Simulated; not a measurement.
# S4Cs4Mn2, PBE: a self-consistent calculation at fixed positions

Program: an electronic-structure code (development build), plane waves with its own PAW datasets. The cell is disordered. It was generated, and needn't be a real material.

## Input

Lengths are in Å, energies in eV and positions fractional. Keys for the starting density, mixing and convergence are left out.

```yaml
crystal:
  lattice:
    - [7.084649, -0.290498, -0.231857]
    - [0.013505, 6.968899, -0.394002]
    - [0.844103, -0.081541, 6.65938]
  atoms:
    - { symbol: S, position: [0.546609, 0.937053, 0.818641] }
    - { symbol: S, position: [0.255964, 0.512621, 0.761905] }
    - { symbol: S, position: [0.490588, 0.161719, 0.551458] }
    - { symbol: S, position: [0.020548, 0.342434, 0.595101] }
    - { symbol: Cs, position: [0.711856, 0.627227, 0.501072] }
    - { symbol: Cs, position: [0.237417, 0.619692, 0.228044] }
    - { symbol: Cs, position: [0.705688, 0.332873, 0.981598] }
    - { symbol: Cs, position: [0.122956, 0.941533, 0.734179] }
    - { symbol: Mn, position: [0.760574, 0.813676, 0.05615] }
    - { symbol: Mn, position: [0.82306, 0.113618, 0.380556] }
kpoints:
  mp_grid: { grid: [3, 3, 3], shift: [0.0, 0.5, 0.0] }
magnetization:
  spin_polarized: false
scf:
  occupations: { method: fermi_dirac }
  lower_state_search: "off"
hamiltonian:
  pseudopotentials: { kind: paw }
  xc: pbe
basis:
  ecutwfc: 420
```

## Result

- Free energy: -34084.4358 eV per cell, -3408.4436 eV per atom (its zero depends on the PAW datasets)
- Energy extrapolated to zero smearing: -34084.0719 eV per cell
- Valence electrons: 90
- k-points at the start of the run: 14
- Spin: not polarised

Electrons near each atom are the smooth valence density's integral over a sphere (radii in Å: S 1.32, Cs 1.40, Mn 1.40). The spheres may overlap, only waves up to 11 Å⁻¹ are summed, and the values aren't ionic charges.

| Atom | Electrons |
|---|---|
| S 1 | 5.19 |
| S 2 | 5.17 |
| S 3 | 5.10 |
| S 4 | 5.26 |
| Cs 5 | 6.73 |
| Cs 6 | 6.70 |
| Cs 7 | 6.71 |
| Cs 8 | 6.74 |
| Mn 9 | 13.99 |
| Mn 10 | 13.97 |

Long-wave Fourier components of the smooth valence density, as its integral over the cell times exp(-iG·r), in electrons:

| h k l | d, Å | Re | Im |
|---|---|---|---|
| 1 0 0 | 7.060 | 3.77 | 23.3 |
| 0 1 0 | 6.961 | 8.44 | 3.63 |
| 0 0 1 | 6.670 | -3.55 | 1.26 |
| 1 0 1 | 5.086 | 8.70 | 0.39 |
| 1 -1 0 | 5.035 | 0.14 | 15.9 |
| 0 1 -1 | 4.979 | -3.18 | 16.8 |
| 1 1 0 | 4.882 | 2.20 | 11.1 |
| 0 1 1 | 4.667 | 0.91 | 15.0 |
| 1 0 -1 | 4.641 | -18.6 | 7.66 |
| 1 -1 1 | 4.254 | 17.1 | -4.37 |
| 1 1 1 | 3.973 | -0.71 | -1.95 |
| 1 1 -1 | 3.906 | -16.4 | 11.5 |
| 1 -1 -1 | 3.818 | -3.02 | -1.92 |
| 2 0 0 | 3.530 | -22.9 | -0.03 |

This state isn't known to be the ground state.
